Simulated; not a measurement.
# Ni2P4, PBE: a self-consistent calculation at fixed positions

Program: an electronic-structure code (development build), plane waves with its own PAW datasets. The cell matches entry 1537575 of the Crystallography Open Database, at 0.975 times its volume per atom.

## Input

Lengths are in Å, energies in eV and positions fractional. Keys for the starting density, mixing and convergence are left out.

```yaml
crystal:
  lattice:
    - [3.155958, 2.783648, 0.0]
    - [3.155958, -2.783648, 0.0]
    - [-2.754527, 0.0, -4.856992]
  atoms:
    - { symbol: Ni, position: [0.0, 0.0, 0.0] }
    - { symbol: Ni, position: [0.5, 0.5, 0.5] }
    - { symbol: P, position: [0.3139, 0.5837, 0.8363] }
    - { symbol: P, position: [0.9163, 0.1861, 0.6637] }
    - { symbol: P, position: [0.6861, 0.4163, 0.1637] }
    - { symbol: P, position: [0.0837, 0.8139, 0.3363] }
kpoints:
  mp_grid: { grid: [5, 5, 4], shift: [0.0, 0.0, 0.0] }
magnetization:
  spin_polarized: false
scf:
  occupations: { method: fermi_dirac, width: 0.0175 }
  lower_state_search: "off"
hamiltonian:
  pseudopotentials: { kind: paw }
  xc: pbe
basis:
  ecutwfc: 420
```

## Result

- Free energy: -14704.4253 eV per cell, -2450.7375 eV per atom (its zero depends on the PAW datasets)
- Energy extrapolated to zero smearing: -14704.4253 eV per cell
- Valence electrons: 56
- k-points at the start of the run: 33
- Spin: not polarised

Electrons near each atom are the smooth valence density's integral over a sphere (radii in Å: Ni 1.38, P 1.39). The spheres may overlap, only waves up to 11 Å⁻¹ are summed, and the values aren't ionic charges.

| Atom | Electrons |
|---|---|
| Ni 1 | 18.25 |
| Ni 2 | 18.25 |
| P 3 | 5.04 |
| P 4 | 5.04 |
| P 5 | 5.04 |
| P 6 | 5.04 |

Long-wave Fourier components of the smooth valence density, as its integral over the cell times exp(-iG·r), in electrons:

| h k l | d, Å | Re | Im |
|---|---|---|---|
| 0 1 0 | 3.909 | -2.55 | 0.00 |
| 1 0 0 | 3.909 | 2.55 | 0.00 |
| 1 0 -1 | 3.757 | 24.7 | 0.00 |
| 0 1 -1 | 3.757 | 24.7 | 0.00 |
| 1 -1 0 | 2.784 | 25.5 | 0.00 |
| 1 1 0 | 2.745 | 30.6 | 0.00 |
| 0 1 1 | 2.628 | 24.7 | 0.00 |
| 1 0 1 | 2.628 | 24.7 | 0.00 |
| 1 1 -2 | 2.546 | 25.7 | 0.00 |
| 1 0 -2 | 2.492 | -3.12 | 0.00 |
| 0 1 -2 | 2.492 | 3.12 | 0.00 |
| 0 0 2 | 2.429 | 22.3 | 0.00 |
| 1 -1 1 | 2.415 | -3.21 | 0.00 |
| 1 -1 -1 | 2.415 | 3.21 | 0.00 |

This state isn't known to be the ground state.
